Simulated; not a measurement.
# Na2Nb2O6, r2SCAN0: a self-consistent calculation at fixed positions

Program: an electronic-structure code (development build), plane waves with its own PAW datasets. The cell matches entry 9015979 of the Crystallography Open Database, at 0.997 times its volume per atom.

## Input

Lengths are in Å, energies in eV and positions fractional. Keys for the starting density, mixing and convergence are left out.

```yaml
crystal:
  lattice:
    - [2.66473, 4.615441, 0.0]
    - [-2.66473, 4.615441, 0.0]
    - [0.0, -3.076961, 5.198265]
  atoms:
    - { symbol: Na, position: [0.357, 0.357, 0.071] }
    - { symbol: Na, position: [0.643, 0.643, 0.929] }
    - { symbol: Nb, position: [0.1494, 0.1494, 0.4482] }
    - { symbol: Nb, position: [0.8506, 0.8506, 0.5518] }
    - { symbol: O, position: [0.545, 0.981, 0.717] }
    - { symbol: O, position: [0.191, 0.545, 0.717] }
    - { symbol: O, position: [0.981, 0.191, 0.717] }
    - { symbol: O, position: [0.455, 0.019, 0.283] }
    - { symbol: O, position: [0.809, 0.455, 0.283] }
    - { symbol: O, position: [0.019, 0.809, 0.283] }
kpoints:
  mp_grid: { grid: [3, 3, 2], shift: [0, 0, 0] }
magnetization:
  spin_polarized: false
scf:
  occupations: { method: fermi_dirac }
hamiltonian:
  pseudopotentials: { kind: paw }
  xc: r2scan0
basis:
  ecutwfc: 500
```

## Result

The hybrid ran on the mesh above. Its free energy and density were then corrected to a 4×4×4 mesh, by adding the change that an r2SCAN run showed between the two meshes.

- Free energy: -15522.3739 eV per cell, -1552.2374 eV per atom (its zero depends on the PAW datasets)
- Valence electrons: 80
- k-points at the start of the run: 10
- Spin: not polarised

Electrons near each atom are the smooth valence density's integral over a sphere (radii in Å: Na 1.40, Nb 1.40, O 0.95). The spheres may overlap, only waves up to 11 Å⁻¹ are summed, and the values aren't ionic charges.

| Atom | Electrons |
|---|---|
| Na 1 | 8.40 |
| Na 2 | 8.40 |
| Nb 3 | 11.86 |
| Nb 4 | 11.86 |
| O 5 | 5.80 |
| O 6 | 5.80 |
| O 7 | 5.80 |
| O 8 | 5.80 |
| O 9 | 5.80 |
| O 10 | 5.80 |

Long-wave Fourier components of the smooth valence density, as the integral over the cell of the density times exp(-iG·r), in electrons:

| h k l | d, Å | Re | Im |
|---|---|---|---|
| 0 0 1 | 5.198 | -11.2 | 0.00 |
| 0 1 0 | 4.426 | 5.38 | 0.00 |
| 1 0 0 | 4.426 | 5.38 | 0.00 |
| 1 1 -1 | 4.426 | 5.38 | 0.00 |
| 0 1 -1 | 3.972 | -14.7 | 0.00 |
| 1 0 -1 | 3.972 | -14.7 | 0.00 |
| 1 1 0 | 3.972 | -14.7 | 0.00 |
| 0 1 1 | 2.978 | -18.6 | 0.00 |
| 1 0 1 | 2.978 | -18.6 | 0.00 |
| 1 1 -2 | 2.978 | -18.6 | 0.00 |
| 1 2 -1 | 2.665 | 13.3 | 0.00 |
| 1 -1 0 | 2.665 | 13.3 | 0.00 |
| 2 1 -1 | 2.665 | 13.3 | 0.00 |
| 0 0 2 | 2.599 | -5.70 | 0.00 |

This state isn't known to be the ground state.
